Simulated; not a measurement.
# ErSe, PBE: a self-consistent calculation at fixed positions

Program: an electronic-structure code (development build), plane waves with its own PAW datasets. The cell is a known structure type with other elements put in, then strained and with its atoms displaced. It was generated, and needn't be a real material.

## Input

Lengths are in Å, energies in eV and positions fractional. Keys for the starting density, mixing and convergence are left out.

```yaml
crystal:
  lattice:
    - [0.041054, 2.781619, 2.78337]
    - [2.750764, 0.003151, 2.821272]
    - [2.722942, 2.7917, 0.030973]
  atoms:
    - { symbol: Er, position: [0.128683, 0.992104, 0.935094] }
    - { symbol: Se, position: [0.503245, 0.529469, 0.524029] }
kpoints:
  mp_grid: { grid: [6, 6, 6], shift: [0.5, 0.0, 0.0] }
magnetization:
  spin_polarized: false
scf:
  occupations: { method: fermi_dirac }
  lower_state_search: "off"
hamiltonian:
  pseudopotentials: { kind: paw }
  xc: pbe
basis:
  ecutwfc: 420
```

## Result

- Free energy: -17558.0343 eV per cell, -8779.0171 eV per atom (its zero depends on the PAW datasets)
- Energy extrapolated to zero smearing: -17557.7833 eV per cell
- Valence electrons: 38
- k-points at the start of the run: 108
- Spin: not polarised

Electrons near each atom are the smooth valence density's integral over a sphere (radii in Å: Er 1.40, Se 1.40). The spheres may overlap, only waves up to 11 Å⁻¹ are summed, and the values aren't ionic charges.

| Atom | Electrons |
|---|---|
| Er 1 | 20.34 |
| Se 2 | 15.44 |

Long-wave Fourier components of the smooth valence density, as its integral over the cell times exp(-iG·r), in electrons:

| h k l | d, Å | Re | Im |
|---|---|---|---|
| 1 1 1 | 3.219 | 3.59 | -1.24 |
| 0 1 0 | 3.213 | 3.98 | 2.88 |
| 0 0 1 | 3.170 | 2.66 | 7.73 |
| 1 0 0 | 3.155 | -0.91 | -10.7 |
| 1 1 0 | 2.786 | 20.3 | -11.7 |
| 1 0 1 | 2.785 | 23.1 | -7.19 |
| 0 1 1 | 2.716 | 21.8 | 2.63 |
| 0 1 -1 | 1.972 | 17.1 | -3.80 |
| 1 2 1 | 1.970 | 16.1 | -6.93 |
| 2 1 1 | 1.967 | 11.1 | -12.0 |
| 1 1 2 | 1.949 | 16.5 | -3.12 |
| 1 -1 0 | 1.940 | 13.9 | -6.24 |
| 1 0 -1 | 1.921 | 10.8 | -8.19 |
| 1 2 0 | 1.688 | 0.30 | -2.88 |

This state isn't known to be the ground state.
